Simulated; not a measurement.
# Rb2I6Pt, r2SCAN: a self-consistent calculation at fixed positions

Program: an electronic-structure code (development build), plane waves with its own PAW datasets. The cell matches entry 7222602 of the Crystallography Open Database, at 1.044 times its volume per atom.

## Input

Lengths are in Å, energies in eV and positions fractional. Keys for the starting density, mixing and convergence are left out.

```yaml
crystal:
  lattice:
    - [0.0, 5.690389, 5.690389]
    - [5.690389, 0.0, 5.690389]
    - [5.690389, 5.690389, 0.0]
  atoms:
    - { symbol: Rb, position: [0.25, 0.25, 0.25] }
    - { symbol: Rb, position: [0.75, 0.75, 0.75] }
    - { symbol: I, position: [0.2392, 0.2392, 0.7608] }
    - { symbol: I, position: [0.7608, 0.7608, 0.2392] }
    - { symbol: I, position: [0.7608, 0.2392, 0.2392] }
    - { symbol: I, position: [0.2392, 0.7608, 0.7608] }
    - { symbol: I, position: [0.2392, 0.7608, 0.2392] }
    - { symbol: I, position: [0.7608, 0.2392, 0.7608] }
    - { symbol: Pt, position: [0.0, 0.0, 0.0] }
kpoints:
  mp_grid: { grid: [3, 3, 3], shift: [0.0, 0.0, 0.0] }
magnetization:
  spin_polarized: false
scf:
  occupations: { method: fermi_dirac }
  lower_state_search: "off"
hamiltonian:
  pseudopotentials: { kind: paw }
  xc: r2scan
basis:
  ecutwfc: 500
```

## Result

- Free energy: -64269.1744 eV per cell, -7141.0194 eV per atom (its zero depends on the PAW datasets)
- Energy extrapolated to zero smearing: -64269.1688 eV per cell
- Valence electrons: 138
- k-points at the start of the run: 4
- Spin: not polarised

Electrons near each atom are the smooth valence density's integral over a sphere (radii in Å: Rb 1.40, I 1.40, Pt 1.40). The spheres may overlap, only waves up to 11 Å⁻¹ are summed, and the values aren't ionic charges.

| Atom | Electrons |
|---|---|
| Rb 1 | 7.43 |
| Rb 2 | 7.43 |
| I 3 | 15.07 |
| I 4 | 15.07 |
| I 5 | 15.07 |
| I 6 | 15.07 |
| I 7 | 15.07 |
| I 8 | 15.07 |
| Pt 9 | 16.90 |

Long-wave Fourier components of the smooth valence density, as its integral over the cell times exp(-iG·r), in electrons:

| h k l | d, Å | Re | Im |
|---|---|---|---|
| 0 0 1 | 6.571 | 22.1 | 0.00 |
| 0 1 0 | 6.571 | 22.1 | 0.00 |
| 1 0 0 | 6.571 | 22.1 | 0.00 |
| 1 1 1 | 6.571 | 22.1 | 0.00 |
| 0 1 1 | 5.690 | 30.6 | 0.00 |
| 1 0 1 | 5.690 | 30.6 | 0.00 |
| 1 1 0 | 5.690 | 30.6 | 0.00 |
| 0 1 -1 | 4.024 | -0.25 | 0.00 |
| 1 0 -1 | 4.024 | -0.25 | 0.00 |
| 1 1 2 | 4.024 | -0.25 | 0.00 |
| 1 -1 0 | 4.024 | -0.25 | 0.00 |
| 1 2 1 | 4.024 | -0.25 | 0.00 |
| 2 1 1 | 4.024 | -0.25 | 0.00 |
| 1 1 -1 | 3.431 | 10.6 | 0.00 |

This state isn't known to be the ground state.
